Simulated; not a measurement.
# Ir2Se2Tl, PBE: a self-consistent calculation at fixed positions

Program: an electronic-structure code (development build), plane waves with its own PAW datasets. The cell is a known structure type with other elements put in, then strained and with its atoms displaced. It was generated, and needn't be a real material.

## Input

Lengths are in Å, energies in eV and positions fractional. Keys for the starting density, mixing and convergence are left out.

```yaml
crystal:
  lattice:
    - [-0.009571, 4.03957, -0.033466]
    - [4.091889, -0.009571, -0.00407]
    - [2.048012, 2.07135, -6.820896]
  atoms:
    - { symbol: Ir, position: [0.787849, 0.280498, 0.490341] }
    - { symbol: Ir, position: [0.258363, 0.769993, 0.498305] }
    - { symbol: Se, position: [0.335691, 0.349639, 0.281158] }
    - { symbol: Se, position: [0.611463, 0.602994, 0.722274] }
    - { symbol: Tl, position: [0.052715, 0.972743, 0.003868] }
kpoints:
  mp_grid: { grid: [5, 5, 3], shift: [0.0, 0.0, 0.5] }
magnetization:
  spin_polarized: false
scf:
  occupations: { method: fermi_dirac }
  lower_state_search: "off"
hamiltonian:
  pseudopotentials: { kind: paw }
  xc: pbe
basis:
  ecutwfc: 420
```

## Result

- Free energy: -46252.0303 eV per cell, -9250.4061 eV per atom (its zero depends on the PAW datasets)
- Energy extrapolated to zero smearing: -46251.9569 eV per cell
- Valence electrons: 79
- k-points at the start of the run: 38
- Spin: not polarised

Electrons near each atom are the smooth valence density's integral over a sphere (radii in Å: Ir 1.40, Se 1.40, Tl 1.40). The spheres may overlap, only waves up to 11 Å⁻¹ are summed, and the values aren't ionic charges.

| Atom | Electrons |
|---|---|
| Ir 1 | 16.10 |
| Ir 2 | 16.01 |
| Se 3 | 15.34 |
| Se 4 | 15.18 |
| Tl 5 | 11.17 |

Long-wave Fourier components of the smooth valence density, as its integral over the cell times exp(-iG·r), in electrons:

| h k l | d, Å | Re | Im |
|---|---|---|---|
| 0 0 1 | 6.801 | -24.5 | -1.29 |
| 0 1 1 | 3.921 | -5.37 | -0.71 |
| 0 1 0 | 3.916 | -9.49 | -0.95 |
| 1 0 1 | 3.890 | -9.01 | -5.26 |
| 1 0 0 | 3.855 | -5.44 | -5.73 |
| 0 0 2 | 3.401 | 8.09 | 1.70 |
| 1 0 2 | 3.041 | 26.3 | 0.06 |
| 0 1 2 | 3.041 | 26.9 | 3.31 |
| 0 1 -1 | 3.035 | 25.8 | 3.96 |
| 1 0 -1 | 2.991 | 22.6 | 1.61 |
| 1 -1 0 | 2.881 | 7.78 | -3.06 |
| 1 1 1 | 2.868 | 8.22 | 10.1 |
| 1 -1 1 | 2.663 | 20.4 | -2.18 |
| 1 1 2 | 2.655 | 17.5 | -6.88 |

This state isn't known to be the ground state.
